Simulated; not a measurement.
# Si2La, r2SCAN: a self-consistent calculation at fixed positions

Program: an electronic-structure code (development build), plane waves with its own PAW datasets. The cell is a known structure type with other elements put in, then strained and with its atoms displaced. It was generated, and needn't be a real material.

## Input

Lengths are in Å, energies in eV and positions fractional. Keys for the starting density, mixing and convergence are left out.

```yaml
crystal:
  lattice:
    - [4.147894, -0.064097, -0.067977]
    - [-2.129457, 3.678165, 6.3e-05]
    - [-0.069488, -0.040044, 4.309882]
  atoms:
    - { symbol: Si, position: [0.329517, 0.660576, 0.501682] }
    - { symbol: Si, position: [0.66956, 0.369562, 0.505904] }
    - { symbol: La, position: [0.920053, 0.90675, 0.931438] }
kpoints:
  mp_grid: { grid: [5, 5, 4], shift: [0.0, 0.0, 0.5] }
magnetization:
  spin_polarized: false
scf:
  occupations: { method: cold, width: 0.0155 }
  lower_state_search: "off"
hamiltonian:
  pseudopotentials: { kind: paw }
  xc: r2scan
basis:
  ecutwfc: 500
```

## Result

- Free energy: -7543.7812 eV per cell, -2514.5937 eV per atom (its zero depends on the PAW datasets)
- Energy extrapolated to zero smearing: -7543.7812 eV per cell
- Valence electrons: 19
- k-points at the start of the run: 50
- Spin: not polarised

Electrons near each atom are the smooth valence density's integral over a sphere (radii in Å: Si 1.40, La 1.40). The spheres may overlap, only waves up to 11 Å⁻¹ are summed, and the values aren't ionic charges.

| Atom | Electrons |
|---|---|
| Si 1 | 3.57 |
| Si 2 | 3.61 |
| La 3 | 8.35 |

Long-wave Fourier components of the smooth valence density, as its integral over the cell times exp(-iG·r), in electrons:

| h k l | d, Å | Re | Im |
|---|---|---|---|
| 0 0 1 | 4.308 | 1.51 | 2.85 |
| 1 -1 0 | 3.652 | 3.98 | -0.60 |
| 0 1 0 | 3.644 | 2.29 | 3.21 |
| 1 0 0 | 3.556 | 2.92 | 2.54 |
| 1 -1 -1 | 2.813 | 3.70 | -1.65 |
| 0 1 -1 | 2.809 | 4.59 | 0.47 |
| 1 0 -1 | 2.794 | 4.35 | 0.27 |
| 1 -1 1 | 2.760 | 3.82 | 1.20 |
| 0 1 1 | 2.756 | 2.73 | 2.66 |
| 1 0 1 | 2.693 | 2.55 | 2.48 |
| 0 0 2 | 2.154 | 1.31 | 1.26 |
| 1 -2 0 | 2.125 | 1.62 | -1.02 |
| 2 -1 0 | 2.072 | 1.60 | 0.65 |
| 1 1 0 | 2.068 | 0.86 | 1.34 |

This state isn't known to be the ground state.
